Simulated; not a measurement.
# In3SiHf2, a composed functional: a self-consistent calculation at fixed positions

Program: an electronic-structure code (development build), plane waves with its own PAW datasets. The cell is a known structure type with other elements put in, at an estimated volume. It was generated, and needn't be a real material.

## Input

Lengths are in Å, energies in eV and positions fractional. Keys for the starting density, mixing and convergence are left out.

```yaml
crystal:
  lattice:
    - [3.930617, 0.0, 0.0]
    - [0.0, 3.930617, 0.0]
    - [0.0, 0.0, 8.614462]
  atoms:
    - { symbol: In, position: [0.5, 0.5, 0.0] }
    - { symbol: Si, position: [0.0, 0.0, 0.0] }
    - { symbol: Hf, position: [0.0, 0.5, 0.734] }
    - { symbol: Hf, position: [0.5, 0.0, 0.266] }
    - { symbol: In, position: [0.0, 0.5, 0.382] }
    - { symbol: In, position: [0.5, 0.0, 0.618] }
kpoints:
  mp_grid: { grid: [5, 5, 2], shift: [0.0, 0.0, 0.5] }
magnetization:
  spin_polarized: false
scf:
  occupations: { method: fermi_dirac, width: 0.011 }
  lower_state_search: "off"
hamiltonian:
  pseudopotentials: { kind: paw }
  xc: { exchange: { rpbe: 0.62, rpw86: 0.38 }, correlation: lda }
basis:
  ecutwfc: 420
```

## Result

- Free energy: -49365.5663 eV per cell, -8227.5944 eV per atom (its zero depends on the PAW datasets)
- Energy extrapolated to zero smearing: -49365.5642 eV per cell
- Valence electrons: 95
- k-points at the start of the run: 6
- Spin: not polarised

Electrons near each atom are the smooth valence density's integral over a sphere (radii in Å: In 1.40, Si 1.40, Hf 1.40). The spheres may overlap, only waves up to 11 Å⁻¹ are summed, and the values aren't ionic charges.

| Atom | Electrons |
|---|---|
| In 1 | 11.68 |
| Si 2 | 3.30 |
| Hf 3 | 23.93 |
| Hf 4 | 23.93 |
| In 5 | 11.66 |
| In 6 | 11.66 |

Long-wave Fourier components of the smooth valence density, as its integral over the cell times exp(-iG·r), in electrons:

| h k l | d, Å | Re | Im |
|---|---|---|---|
| 0 0 1 | 8.614 | -7.13 | 0.00 |
| 0 0 2 | 4.307 | -27.4 | 0.00 |
| 0 1 0 | 3.931 | -7.27 | 0.00 |
| 1 0 0 | 3.931 | -7.27 | 0.00 |
| 0 1 1 | 3.576 | -7.03 | -26.5 |
| 0 1 -1 | 3.576 | -7.03 | 26.5 |
| 1 0 1 | 3.576 | -7.03 | 26.5 |
| 1 0 -1 | 3.576 | -7.03 | -26.5 |
| 0 1 2 | 2.903 | -6.33 | -7.95 |
| 0 1 -2 | 2.903 | -6.33 | 7.95 |
| 1 0 2 | 2.903 | -6.33 | 7.95 |
| 1 0 -2 | 2.903 | -6.33 | -7.95 |
| 0 0 3 | 2.872 | 27.0 | 0.00 |
| 1 1 0 | 2.779 | -38.9 | 0.00 |

This state isn't known to be the ground state.
